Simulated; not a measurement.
# O3Ta3N3, a composed functional: a self-consistent calculation at fixed positions

Program: an electronic-structure code (development build), plane waves with its own PAW datasets. The cell matches entry 1529710 of the Crystallography Open Database, at 1.005 times its volume per atom.

## Input

Lengths are in Å, energies in eV and positions fractional. Keys for the starting density, mixing and convergence are left out.

```yaml
crystal:
  lattice:
    - [7.322133, 0.0, 0.0]
    - [-3.661066, 6.341157, 0.0]
    - [0.0, 0.0, 4.046705]
  atoms:
    - { symbol: O, position: [0.0, 0.0, 0.5] }
    - { symbol: Ta, position: [0.0, 0.0, 0.0] }
    - { symbol: O, position: [0.3333, 0.6667, 0.5] }
    - { symbol: O, position: [0.6666, 0.3333, 0.5] }
    - { symbol: Ta, position: [0.3333, 0.6667, 0.0] }
    - { symbol: Ta, position: [0.6666, 0.3333, 0.0] }
    - { symbol: "N", position: [0.5, 0.0, 0.0] }
    - { symbol: "N", position: [0.5, 0.5, 0.0] }
    - { symbol: "N", position: [0.0, 0.5, 0.0] }
kpoints:
  mp_grid: { grid: [3, 3, 5], shift: [0.0, 0.0, 0.5] }
magnetization:
  spin_polarized: false
scf:
  occupations: { method: gaussian, width: 0.1048 }
  lower_state_search: "off"
hamiltonian:
  pseudopotentials: { kind: paw }
  xc: { exchange: r2scan, correlation: pbesol }
basis:
  ecutwfc: 500
```

## Result

- Free energy: -32733.5866 eV per cell, -3637.0652 eV per atom (its zero depends on the PAW datasets)
- Energy extrapolated to zero smearing: -32733.5472 eV per cell
- Valence electrons: 72
- k-points at the start of the run: 12
- Spin: not polarised

Electrons near each atom are the smooth valence density's integral over a sphere (radii in Å: O 0.95, Ta 1.40, N 1.02). The spheres may overlap, only waves up to 11 Å⁻¹ are summed, and the values aren't ionic charges.

| Atom | Electrons |
|---|---|
| O 1 | 5.70 |
| Ta 2 | 10.70 |
| O 3 | 5.69 |
| O 4 | 5.69 |
| Ta 5 | 11.20 |
| Ta 6 | 11.20 |
| N 7 | 4.67 |
| N 8 | 4.67 |
| N 9 | 4.67 |

Long-wave Fourier components of the smooth valence density, as its integral over the cell times exp(-iG·r), in electrons:

| h k l | d, Å | Re | Im |
|---|---|---|---|
| 0 1 0 | 6.341 | -4.89 | 0.00 |
| 1 0 0 | 6.341 | -4.90 | -0.01 |
| 1 -1 0 | 6.341 | -4.90 | -0.01 |
| 0 0 1 | 4.047 | 21.5 | 0.00 |
| 1 -2 0 | 3.661 | 34.1 | 0.01 |
| 1 1 0 | 3.661 | 34.1 | 0.01 |
| 2 -1 0 | 3.661 | 34.1 | 0.02 |
| 0 1 1 | 3.411 | -3.75 | 0.00 |
| 0 1 -1 | 3.411 | -3.75 | 0.00 |
| 1 0 1 | 3.411 | -3.75 | 0.00 |
| 1 0 -1 | 3.411 | -3.75 | 0.00 |
| 1 -1 1 | 3.411 | -3.75 | 0.00 |
| 1 -1 -1 | 3.411 | -3.75 | 0.00 |
| 0 2 0 | 3.171 | 10.9 | 0.00 |

This state isn't known to be the ground state.
